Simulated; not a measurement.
# Ag4Pb, PBE0: a self-consistent calculation at fixed positions

Program: an electronic-structure code (development build), plane waves with its own PAW datasets. The cell is a known structure type with other elements put in, at an estimated volume. It was generated, and needn't be a real material.

## Input

Lengths are in Å, energies in eV and positions fractional. Keys for the starting density, mixing and convergence are left out.

```yaml
crystal:
  lattice:
    - [0.0, 4.864792, 0.0]
    - [4.864792, 0.0, 0.0]
    - [2.432396, 2.432396, -4.599044]
  atoms:
    - { symbol: Ag, position: [0.245, 0.245, 0.51] }
    - { symbol: Ag, position: [0.755, 0.755, 0.49] }
    - { symbol: Ag, position: [0.5, 0.0, 0.0] }
    - { symbol: Ag, position: [0.0, 0.5, 0.0] }
    - { symbol: Pb, position: [0.0, 0.0, 0.0] }
kpoints:
  mp_grid: { grid: [3, 3, 2], shift: [0, 0, 0] }
magnetization:
  spin_polarized: false
scf:
  occupations: { method: fermi_dirac }
hamiltonian:
  pseudopotentials: { kind: paw }
  xc: pbe0
basis:
  ecutwfc: 420
```

## Result

The hybrid ran on the mesh above. Its free energy and density were then corrected to a 4×4×4 mesh, by adding the change that a PBE run showed between the two meshes.

- Free energy: -42273.2916 eV per cell, -8454.6583 eV per atom (its zero depends on the PAW datasets)
- Valence electrons: 90
- k-points at the start of the run: 8
- Spin: not polarised

Electrons near each atom are the smooth valence density's integral over a sphere (radii in Å: Ag 1.40, Pb 1.40). The spheres may overlap, only waves up to 11 Å⁻¹ are summed, and the values aren't ionic charges.

| Atom | Electrons |
|---|---|
| Ag 1 | 18.19 |
| Ag 2 | 18.19 |
| Ag 3 | 18.30 |
| Ag 4 | 18.30 |
| Pb 5 | 13.14 |

Long-wave Fourier components of the smooth valence density, as its integral over the cell times exp(-iG·r), in electrons:

| h k l | d, Å | Re | Im |
|---|---|---|---|
| 0 0 1 | 4.599 | 10.6 | 0.00 |
| 0 1 0 | 4.300 | 11.1 | 0.00 |
| 0 1 1 | 4.300 | 11.1 | 0.00 |
| 1 0 0 | 4.300 | 11.1 | 0.00 |
| 1 0 1 | 4.300 | 11.1 | 0.00 |
| 1 1 1 | 3.440 | 8.52 | 0.00 |
| 1 -1 0 | 3.440 | 8.49 | 0.00 |
| 1 1 0 | 2.755 | -40.5 | 0.00 |
| 1 1 2 | 2.755 | -40.5 | 0.00 |
| 1 -1 1 | 2.755 | -40.4 | 0.00 |
| 1 -1 -1 | 2.755 | -40.4 | 0.00 |
| 0 1 2 | 2.594 | 3.99 | 0.00 |
| 0 1 -1 | 2.594 | 4.00 | 0.00 |
| 1 0 2 | 2.594 | 3.99 | 0.00 |

This state isn't known to be the ground state.
